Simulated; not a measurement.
# BiAgRb2Cl6, PBE: a self-consistent calculation at fixed positions

Program: an electronic-structure code (development build), plane waves with its own PAW datasets. The cell is a known structure type with other elements put in, at an estimated volume. It was generated, and needn't be a real material.

## Input

Lengths are in Å, energies in eV and positions fractional. Keys for the starting density, mixing and convergence are left out.

```yaml
crystal:
  lattice:
    - [0.0, 5.44116, 5.44116]
    - [5.44116, 0.0, 5.44116]
    - [5.44116, 5.44116, 0.0]
  atoms:
    - { symbol: Bi, position: [0.0, 0.0, 0.0] }
    - { symbol: Ag, position: [0.5, 0.5, 0.5] }
    - { symbol: Rb, position: [0.25, 0.25, 0.25] }
    - { symbol: Rb, position: [0.75, 0.75, 0.75] }
    - { symbol: Cl, position: [0.25055, 0.74945, 0.25055] }
    - { symbol: Cl, position: [0.25055, 0.74945, 0.74945] }
    - { symbol: Cl, position: [0.74945, 0.25055, 0.74945] }
    - { symbol: Cl, position: [0.74945, 0.25055, 0.25055] }
    - { symbol: Cl, position: [0.25055, 0.25055, 0.74945] }
    - { symbol: Cl, position: [0.74945, 0.74945, 0.25055] }
kpoints:
  mp_grid: { grid: [3, 3, 3], shift: [0.0, 0.0, 0.0] }
magnetization:
  spin_polarized: false
scf:
  occupations: { method: fermi_dirac, width: 0.035 }
  lower_state_search: "off"
hamiltonian:
  pseudopotentials: { kind: paw }
  xc: pbe
basis:
  ecutwfc: 420
```

## Result

- Free energy: -33011.8935 eV per cell, -3301.1894 eV per atom (its zero depends on the PAW datasets)
- Energy extrapolated to zero smearing: -33011.8935 eV per cell
- Valence electrons: 94
- k-points at the start of the run: 4
- Spin: not polarised

Electrons near each atom are the smooth valence density's integral over a sphere (radii in Å: Bi 1.40, Ag 1.40, Rb 1.40, Cl 1.28). The spheres may overlap, only waves up to 11 Å⁻¹ are summed, and the values aren't ionic charges.

| Atom | Electrons |
|---|---|
| Bi 1 | 12.56 |
| Ag 2 | 17.86 |
| Rb 3 | 7.42 |
| Rb 4 | 7.42 |
| Cl 5 | 6.20 |
| Cl 6 | 6.20 |
| Cl 7 | 6.20 |
| Cl 8 | 6.20 |
| Cl 9 | 6.20 |
| Cl 10 | 6.20 |

Long-wave Fourier components of the smooth valence density, as its integral over the cell times exp(-iG·r), in electrons:

| h k l | d, Å | Re | Im |
|---|---|---|---|
| 0 0 1 | 6.283 | -4.78 | 0.00 |
| 0 1 0 | 6.283 | -4.78 | 0.00 |
| 1 0 0 | 6.283 | -4.78 | 0.00 |
| 1 1 1 | 6.283 | -4.78 | 0.00 |
| 0 1 1 | 5.441 | 26.3 | 0.00 |
| 1 0 1 | 5.441 | 26.3 | 0.00 |
| 1 1 0 | 5.441 | 26.3 | 0.00 |
| 0 1 -1 | 3.848 | 25.6 | 0.00 |
| 1 0 -1 | 3.848 | 25.6 | 0.00 |
| 1 1 2 | 3.848 | 25.6 | 0.00 |
| 1 -1 0 | 3.848 | 25.6 | 0.00 |
| 1 2 1 | 3.848 | 25.6 | 0.00 |
| 2 1 1 | 3.848 | 25.6 | 0.00 |
| 0 1 2 | 3.281 | -4.88 | 0.00 |

This state isn't known to be the ground state.
